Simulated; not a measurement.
# Cd2C2O6, PBE: a self-consistent calculation at fixed positions

Program: an electronic-structure code (development build), plane waves with its own PAW datasets. The cell is strained, with displaced atoms. It was generated, and needn't be a real material.

## Input

Lengths are in Å, energies in eV and positions fractional. Keys for the starting density, mixing and convergence are left out.

```yaml
crystal:
  lattice:
    - [2.461423, 4.194234, 0.01277]
    - [-2.483161, 4.206785, 0.014136]
    - [0.005739, -2.783188, 5.364624]
  atoms:
    - { symbol: Cd, position: [0.012335, 0.016425, 0.001174] }
    - { symbol: Cd, position: [0.508706, 0.543447, 0.51917] }
    - { symbol: C, position: [0.238814, 0.248141, 0.732663] }
    - { symbol: C, position: [0.773087, 0.738698, 0.249044] }
    - { symbol: O, position: [0.477552, 0.003898, 0.749134] }
    - { symbol: O, position: [0.247054, 0.488434, 0.770197] }
    - { symbol: O, position: [0.99792, 0.262868, 0.764864] }
    - { symbol: O, position: [0.509185, 0.011291, 0.279754] }
    - { symbol: O, position: [0.746391, 0.49001, 0.233492] }
    - { symbol: O, position: [0.997774, 0.76004, 0.263536] }
kpoints:
  mp_grid: { grid: [5, 4, 4], shift: [0.0, 0.0, 0.0] }
magnetization:
  spin_polarized: false
scf:
  occupations: { method: methfessel_paxton, width: 0.1195 }
  lower_state_search: "off"
hamiltonian:
  pseudopotentials: { kind: paw }
  xc: pbe
basis:
  ecutwfc: 420
```

## Result

- Free energy: -20410.2005 eV per cell, -2041.0201 eV per atom (its zero depends on the PAW datasets)
- Energy extrapolated to zero smearing: -20410.2005 eV per cell
- Valence electrons: 84
- k-points at the start of the run: 42
- Spin: not polarised

Electrons near each atom are the smooth valence density's integral over a sphere (radii in Å: Cd 1.40, C 1.06, O 0.95). The spheres may overlap, only waves up to 11 Å⁻¹ are summed, and the values aren't ionic charges.

| Atom | Electrons |
|---|---|
| Cd 1 | 18.64 |
| Cd 2 | 18.67 |
| C 3 | 7.43 |
| C 4 | 6.80 |
| O 5 | 6.14 |
| O 6 | 6.26 |
| O 7 | 6.11 |
| O 8 | 5.89 |
| O 9 | 6.04 |
| O 10 | 6.26 |

Long-wave Fourier components of the smooth valence density, as its integral over the cell times exp(-iG·r), in electrons:

| h k l | d, Å | Re | Im |
|---|---|---|---|
| 0 0 1 | 5.373 | 0.07 | 1.99 |
| 0 1 0 | 4.132 | 0.30 | 1.37 |
| 1 0 0 | 4.114 | 0.51 | -0.67 |
| 1 1 -1 | 4.058 | -0.42 | 1.17 |
| 0 1 -1 | 3.768 | 13.2 | -3.97 |
| 1 0 -1 | 3.756 | 15.5 | 0.00 |
| 1 1 0 | 3.735 | 14.3 | -7.57 |
| 0 1 1 | 2.937 | 36.0 | -7.53 |
| 1 0 1 | 2.929 | 40.7 | -3.39 |
| 1 1 -2 | 2.899 | 40.6 | -1.98 |
| 0 0 2 | 2.687 | -3.49 | -0.43 |
| 0 1 -2 | 2.569 | 0.38 | -1.04 |
| 1 0 -2 | 2.566 | -1.79 | -2.80 |
| 1 1 1 | 2.566 | 3.10 | 0.99 |

This state isn't known to be the ground state.
